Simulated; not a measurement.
# Cs3CeH6, a composed functional: a self-consistent calculation at fixed positions

Program: an electronic-structure code (development build), plane waves with its own PAW datasets. The cell is a known structure type with other elements put in, at an estimated volume. It was generated, and needn't be a real material.

## Input

Lengths are in Å, energies in eV and positions fractional. Keys for the starting density, mixing and convergence are left out.

```yaml
crystal:
  lattice:
    - [0.0, 4.834117, 4.834117]
    - [4.834117, 0.0, 4.834117]
    - [4.834117, 4.834117, 0.0]
  atoms:
    - { symbol: Cs, position: [0.5, 0.5, 0.5] }
    - { symbol: Cs, position: [0.25, 0.25, 0.25] }
    - { symbol: Cs, position: [0.75, 0.75, 0.75] }
    - { symbol: Ce, position: [0.0, 0.0, 0.0] }
    - { symbol: H, position: [0.8, 0.2, 0.2] }
    - { symbol: H, position: [0.2, 0.8, 0.2] }
    - { symbol: H, position: [0.2, 0.8, 0.8] }
    - { symbol: H, position: [0.8, 0.2, 0.8] }
    - { symbol: H, position: [0.2, 0.2, 0.8] }
    - { symbol: H, position: [0.8, 0.8, 0.2] }
kpoints:
  mp_grid: { grid: [3, 3, 3], shift: [0.0, 0.0, 0.0] }
magnetization:
  spin_polarized: false
scf:
  occupations: { method: fermi_dirac }
  lower_state_search: standard
hamiltonian:
  pseudopotentials: { kind: paw }
  xc: { exchange: r2scan, correlation: pbe }
total_charge: 1
basis:
  ecutwfc: 500
```

## Result

- Free energy: -23748.0274 eV per cell, -2374.8027 eV per atom (its zero depends on the PAW datasets)
- Energy extrapolated to zero smearing: -23748.0273 eV per cell
- Valence electrons: 44
- k-points at the start of the run: 4
- Spin: not polarised

Electrons near each atom are the smooth valence density's integral over a sphere (radii in Å: Cs 1.40, Ce 1.40, H 0.66). The spheres may overlap, only waves up to 11 Å⁻¹ are summed, and the values aren't ionic charges.

| Atom | Electrons |
|---|---|
| Cs 1 | 6.69 |
| Cs 2 | 6.65 |
| Cs 3 | 6.65 |
| Ce 4 | 9.53 |
| H 5 | 0.71 |
| H 6 | 0.71 |
| H 7 | 0.71 |
| H 8 | 0.71 |
| H 9 | 0.71 |
| H 10 | 0.71 |

Long-wave Fourier components of the smooth valence density, as its integral over the cell times exp(-iG·r), in electrons:

| h k l | d, Å | Re | Im |
|---|---|---|---|
| 0 0 1 | 5.582 | 4.18 | 0.00 |
| 0 1 0 | 5.582 | 4.18 | 0.00 |
| 1 0 0 | 5.582 | 4.18 | 0.00 |
| 1 1 1 | 5.582 | 4.18 | 0.00 |
| 0 1 1 | 4.834 | 4.73 | 0.00 |
| 1 0 1 | 4.834 | 4.73 | 0.00 |
| 1 1 0 | 4.834 | 4.73 | 0.00 |
| 1 2 1 | 3.418 | 15.6 | 0.00 |
| 2 1 1 | 3.418 | 15.6 | 0.00 |
| 0 1 -1 | 3.418 | 15.6 | 0.00 |
| 1 0 -1 | 3.418 | 15.6 | 0.00 |
| 1 1 2 | 3.418 | 15.6 | 0.00 |
| 1 -1 0 | 3.418 | 15.6 | 0.00 |
| 0 1 2 | 2.915 | 1.24 | 0.00 |

This state isn't known to be the ground state.
